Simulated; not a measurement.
# Sr2Co2F8, r2SCAN: a self-consistent calculation at fixed positions

Program: an electronic-structure code (development build), plane waves with its own PAW datasets. The cell is disordered. It was generated, and needn't be a real material.

## Input

Lengths are in Å, energies in eV and positions fractional. Keys for the starting density, mixing and convergence are left out.

```yaml
crystal:
  lattice:
    - [5.14312, 0.11889, -0.009292]
    - [0.876209, 6.685195, -0.699527]
    - [0.463257, -0.700746, 5.213783]
  atoms:
    - { symbol: Sr, position: [0.591627, 0.288134, 0.403905] }
    - { symbol: Sr, position: [0.092111, 0.435573, 0.998102] }
    - { symbol: Co, position: [0.806148, 0.029815, 0.80452] }
    - { symbol: Co, position: [0.332138, 0.964223, 0.641366] }
    - { symbol: F, position: [0.205574, 0.619085, 0.609625] }
    - { symbol: F, position: [0.472662, 0.826939, 0.214524] }
    - { symbol: F, position: [0.127237, 0.809953, 0.911592] }
    - { symbol: F, position: [0.1175, 0.161946, 0.401069] }
    - { symbol: F, position: [0.613986, 0.361481, 0.920353] }
    - { symbol: F, position: [0.982372, 0.766223, 0.459549] }
    - { symbol: F, position: [0.660976, 0.702946, 0.448849] }
    - { symbol: F, position: [0.503276, 0.631698, 0.921862] }
kpoints:
  mp_grid: { grid: [4, 3, 4], shift: [0.5, 0.5, 0.5] }
magnetization:
  spin_polarized: false
scf:
  occupations: { method: fermi_dirac }
  lower_state_search: "off"
hamiltonian:
  pseudopotentials: { kind: paw }
  xc: r2scan
basis:
  ecutwfc: 500
```

## Result

- Free energy: -23839.6418 eV per cell, -1986.6368 eV per atom (its zero depends on the PAW datasets)
- Energy extrapolated to zero smearing: -23839.4240 eV per cell
- Valence electrons: 110
- k-points at the start of the run: 24
- Spin: not polarised

Electrons near each atom are the smooth valence density's integral over a sphere (radii in Å: Sr 1.40, Co 1.39, F 0.96). The spheres may overlap, only waves up to 11 Å⁻¹ are summed, and the values aren't ionic charges.

| Atom | Electrons |
|---|---|
| Sr 1 | 7.95 |
| Sr 2 | 7.90 |
| Co 3 | 16.02 |
| Co 4 | 15.97 |
| F 5 | 6.69 |
| F 6 | 6.58 |
| F 7 | 6.66 |
| F 8 | 6.66 |
| F 9 | 6.70 |
| F 10 | 6.62 |
| F 11 | 6.64 |
| F 12 | 6.63 |

Long-wave Fourier components of the smooth valence density, as its integral over the cell times exp(-iG·r), in electrons:

| h k l | d, Å | Re | Im |
|---|---|---|---|
| 0 1 0 | 6.508 | 15.7 | 13.7 |
| 0 0 1 | 5.112 | -7.51 | 21.8 |
| 1 0 0 | 5.047 | -5.91 | -4.77 |
| 0 1 -1 | 4.584 | -8.22 | -20.0 |
| 1 1 0 | 4.378 | 13.4 | -2.25 |
| 1 0 1 | 3.831 | 1.41 | 11.0 |
| 1 -1 0 | 3.687 | -6.19 | 0.92 |
| 0 1 1 | 3.624 | -13.0 | 9.21 |
| 1 1 -1 | 3.419 | 21.8 | -7.13 |
| 1 0 -1 | 3.392 | -1.50 | 5.57 |
| 1 -1 1 | 3.368 | -3.24 | 5.90 |
| 0 2 0 | 3.254 | 1.78 | 2.17 |
| 1 1 1 | 3.238 | 1.30 | 19.9 |
| 0 2 -1 | 3.099 | 5.44 | -16.2 |

This state isn't known to be the ground state.
